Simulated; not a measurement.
# AlBr, Hartree-Fock: a self-consistent calculation at fixed positions

Program: an electronic-structure code (development build), plane waves with its own PAW datasets. The cell is a known structure type with other elements put in, at an estimated volume. It was generated, and needn't be a real material.

## Input

Lengths are in Å, energies in eV and positions fractional. Keys for the starting density, mixing and convergence are left out.

```yaml
crystal:
  lattice:
    - [3.707826, 0.0, 0.0]
    - [0.0, 3.707826, 0.0]
    - [0.0, 0.0, 3.707826]
  atoms:
    - { symbol: Al, position: [0.0, 0.0, 0.0] }
    - { symbol: Br, position: [0.5, 0.5, 0.5] }
kpoints:
  mp_grid: { grid: [3, 3, 3], shift: [0, 0, 0] }
magnetization:
  spin_polarized: false
scf:
  occupations: { method: fermi_dirac }
hamiltonian:
  pseudopotentials: { kind: paw }
  xc: hf
basis:
  ecutwfc: 420
```

## Result

The hybrid ran on the mesh above. Its free energy and density were then corrected to a 5×5×5 mesh, by adding the change that a PBE run showed between the two meshes.

- Free energy: -3270.1098 eV per cell, -1635.0549 eV per atom (its zero depends on the PAW datasets)
- Valence electrons: 10
- k-points at the start of the run: 4
- Spin: not polarised

Electrons near each atom are the smooth valence density's integral over a sphere (radii in Å: Al 1.40, Br 1.40). The spheres may overlap, only waves up to 11 Å⁻¹ are summed, and the values aren't ionic charges.

| Atom | Electrons |
|---|---|
| Al 1 | 1.54 |
| Br 2 | 6.20 |

Long-wave Fourier components of the smooth valence density, as the integral over the cell of the density times exp(-iG·r), in electrons:

| h k l | d, Å | Re | Im |
|---|---|---|---|
| 0 0 1 | 3.708 | -3.16 | 0.00 |
| 0 1 0 | 3.708 | -3.16 | 0.00 |
| 1 0 0 | 3.708 | -3.16 | 0.00 |
| 0 1 1 | 2.622 | 2.39 | 0.00 |
| 0 1 -1 | 2.622 | 2.39 | 0.00 |
| 1 0 1 | 2.622 | 2.39 | 0.00 |
| 1 0 -1 | 2.622 | 2.39 | 0.00 |
| 1 1 0 | 2.622 | 2.39 | 0.00 |
| 1 -1 0 | 2.622 | 2.39 | 0.00 |
| 1 1 1 | 2.141 | -0.98 | 0.00 |
| 1 1 -1 | 2.141 | -0.98 | 0.00 |
| 1 -1 1 | 2.141 | -0.98 | 0.00 |
| 1 -1 -1 | 2.141 | -0.98 | 0.00 |
| 0 0 2 | 1.854 | 0.31 | 0.00 |

This state isn't known to be the ground state.
